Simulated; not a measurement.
# Cs4Ge2S8, revPBE: a self-consistent calculation at fixed positions

Program: an electronic-structure code (development build), plane waves with its own PAW datasets. The cell is a known structure type with other elements put in, at an estimated volume, with no exact symmetry. It was generated, and needn't be a real material.

## Input

Lengths are in Å, energies in eV and positions fractional. Keys for the starting density, mixing and convergence are left out.

```yaml
crystal:
  lattice:
    - [-0.01948009, 7.1580496, 0.09233668]
    - [7.57001246, -3.59849531, 0.04451468]
    - [-2.26303969, 3.48063529, -7.88787314]
  atoms:
    - { symbol: Cs, position: [0.162926, 0.042041, 0.710418] }
    - { symbol: Cs, position: [0.843233, 0.959705, 0.277635] }
    - { symbol: Cs, position: [0.415382, 0.67608, 0.841317] }
    - { symbol: Cs, position: [0.596152, 0.334099, 0.159227] }
    - { symbol: Ge, position: [0.169642, 0.621083, 0.313001] }
    - { symbol: Ge, position: [0.831966, 0.361656, 0.693145] }
    - { symbol: S, position: [0.312544, 0.89689, 0.267337] }
    - { symbol: S, position: [0.701108, 0.092583, 0.722656] }
    - { symbol: S, position: [0.127935, 0.352516, 0.11916] }
    - { symbol: S, position: [0.874594, 0.642763, 0.889709] }
    - { symbol: S, position: [0.29607, 0.63451, 0.467487] }
    - { symbol: S, position: [0.157675, 0.371327, 0.53437] }
    - { symbol: S, position: [0.670264, 0.367074, 0.536981] }
    - { symbol: S, position: [0.815986, 0.623201, 0.463761] }
kpoints:
  mp_grid: { grid: [3, 3, 3], shift: [0.0, 0.5, 0.0] }
magnetization:
  spin_polarized: false
scf:
  occupations: { method: fermi_dirac }
  lower_state_search: "off"
hamiltonian:
  pseudopotentials: { kind: paw }
  xc: revpbe
basis:
  ecutwfc: 420
```

## Result

- Free energy: -38553.6978 eV per cell, -2753.8356 eV per atom (its zero depends on the PAW datasets)
- Energy extrapolated to zero smearing: -38553.6971 eV per cell
- Valence electrons: 112
- k-points at the start of the run: 14
- Spin: not polarised

Electrons near each atom are the smooth valence density's integral over a sphere (radii in Å: Cs 1.40, Ge 1.40, S 1.32). The spheres may overlap, only waves up to 11 Å⁻¹ are summed, and the values aren't ionic charges.

| Atom | Electrons |
|---|---|
| Cs 1 | 6.71 |
| Cs 2 | 6.70 |
| Cs 3 | 6.71 |
| Cs 4 | 6.72 |
| Ge 5 | 13.88 |
| Ge 6 | 13.58 |
| S 7 | 5.31 |
| S 8 | 5.40 |
| S 9 | 5.35 |
| S 10 | 5.30 |
| S 11 | 5.79 |
| S 12 | 5.38 |
| S 13 | 5.46 |
| S 14 | 5.34 |

Long-wave Fourier components of the smooth valence density, as its integral over the cell times exp(-iG·r), in electrons:

| h k l | d, Å | Re | Im |
|---|---|---|---|
| 0 0 1 | 7.904 | -18.7 | -0.16 |
| 0 1 0 | 7.247 | -22.8 | -0.69 |
| 0 1 -1 | 6.312 | -6.50 | -0.55 |
| 1 0 0 | 6.253 | 12.7 | 0.32 |
| 1 -1 1 | 6.199 | 13.9 | -0.80 |
| 1 -1 0 | 5.766 | -23.3 | 1.55 |
| 1 0 1 | 5.637 | -24.2 | 0.73 |
| 0 1 1 | 4.715 | 20.1 | 1.55 |
| 1 0 -1 | 4.398 | 11.2 | 0.77 |
| 1 -1 2 | 4.304 | 8.91 | -2.63 |
| 1 -2 1 | 4.129 | 8.16 | -0.24 |
| 1 1 0 | 4.111 | 12.0 | -0.41 |
| 0 1 -2 | 3.979 | 19.8 | 2.80 |
| 0 0 2 | 3.952 | -21.1 | -0.61 |

This state isn't known to be the ground state.
